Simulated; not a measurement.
# Ta2Fe4, PBE: a self-consistent calculation at fixed positions

Program: an electronic-structure code (development build), plane waves with its own PAW datasets. The cell is a known structure type with other elements put in, then strained and with its atoms displaced. It was generated, and needn't be a real material.

## Input

Lengths are in Å, energies in eV and positions fractional. Keys for the starting density, mixing and convergence are left out.

```yaml
crystal:
  lattice:
    - [-0.002311, 3.435446, 3.433148]
    - [3.432336, -0.00166, 3.432497]
    - [3.431106, 3.433564, -0.00043]
  atoms:
    - { symbol: Ta, position: [0.004704, 0.011915, 0.977945] }
    - { symbol: Ta, position: [0.216178, 0.257827, 0.250134] }
    - { symbol: Fe, position: [0.54203, 0.641949, 0.684454] }
    - { symbol: Fe, position: [0.130462, 0.625257, 0.644279] }
    - { symbol: Fe, position: [0.537226, 0.665189, 0.131588] }
    - { symbol: Fe, position: [0.625328, 0.178679, 0.579261] }
kpoints:
  mp_grid: { grid: [5, 5, 5], shift: [0.0, 0.0, 0.0] }
magnetization:
  spin_polarized: false
scf:
  occupations: { method: fermi_dirac }
  lower_state_search: "off"
hamiltonian:
  pseudopotentials: { kind: paw }
  xc: pbe
basis:
  ecutwfc: 420
```

## Result

- Free energy: -37786.4816 eV per cell, -6297.7469 eV per atom (its zero depends on the PAW datasets)
- Energy extrapolated to zero smearing: -37786.3381 eV per cell
- Valence electrons: 90
- k-points at the start of the run: 63
- Spin: not polarised

Electrons near each atom are the smooth valence density's integral over a sphere (radii in Å: Ta 1.40, Fe 1.40). The spheres may overlap, only waves up to 11 Å⁻¹ are summed, and the values aren't ionic charges.

| Atom | Electrons |
|---|---|
| Ta 1 | 11.26 |
| Ta 2 | 11.24 |
| Fe 3 | 16.42 |
| Fe 4 | 16.36 |
| Fe 5 | 16.34 |
| Fe 6 | 16.20 |

Long-wave Fourier components of the smooth valence density, as its integral over the cell times exp(-iG·r), in electrons:

| h k l | d, Å | Re | Im |
|---|---|---|---|
| 1 0 0 | 3.967 | -15.3 | -2.54 |
| 0 1 0 | 3.966 | -10.3 | 9.70 |
| 0 0 1 | 3.964 | -7.43 | 11.5 |
| 1 1 1 | 3.963 | -10.9 | -9.38 |
| 1 0 1 | 3.435 | 1.31 | -1.89 |
| 1 1 0 | 3.433 | 13.3 | -1.18 |
| 0 1 1 | 3.433 | -3.03 | 1.82 |
| 1 -1 0 | 2.429 | 5.13 | 11.6 |
| 2 1 1 | 2.428 | 7.95 | 5.03 |
| 0 1 -1 | 2.428 | 11.3 | 10.5 |
| 1 0 -1 | 2.428 | 7.09 | -1.33 |
| 1 2 1 | 2.427 | 10.3 | 3.29 |
| 1 1 2 | 2.427 | 9.63 | 2.32 |
| 2 0 1 | 2.072 | 16.8 | 16.3 |

This state isn't known to be the ground state.
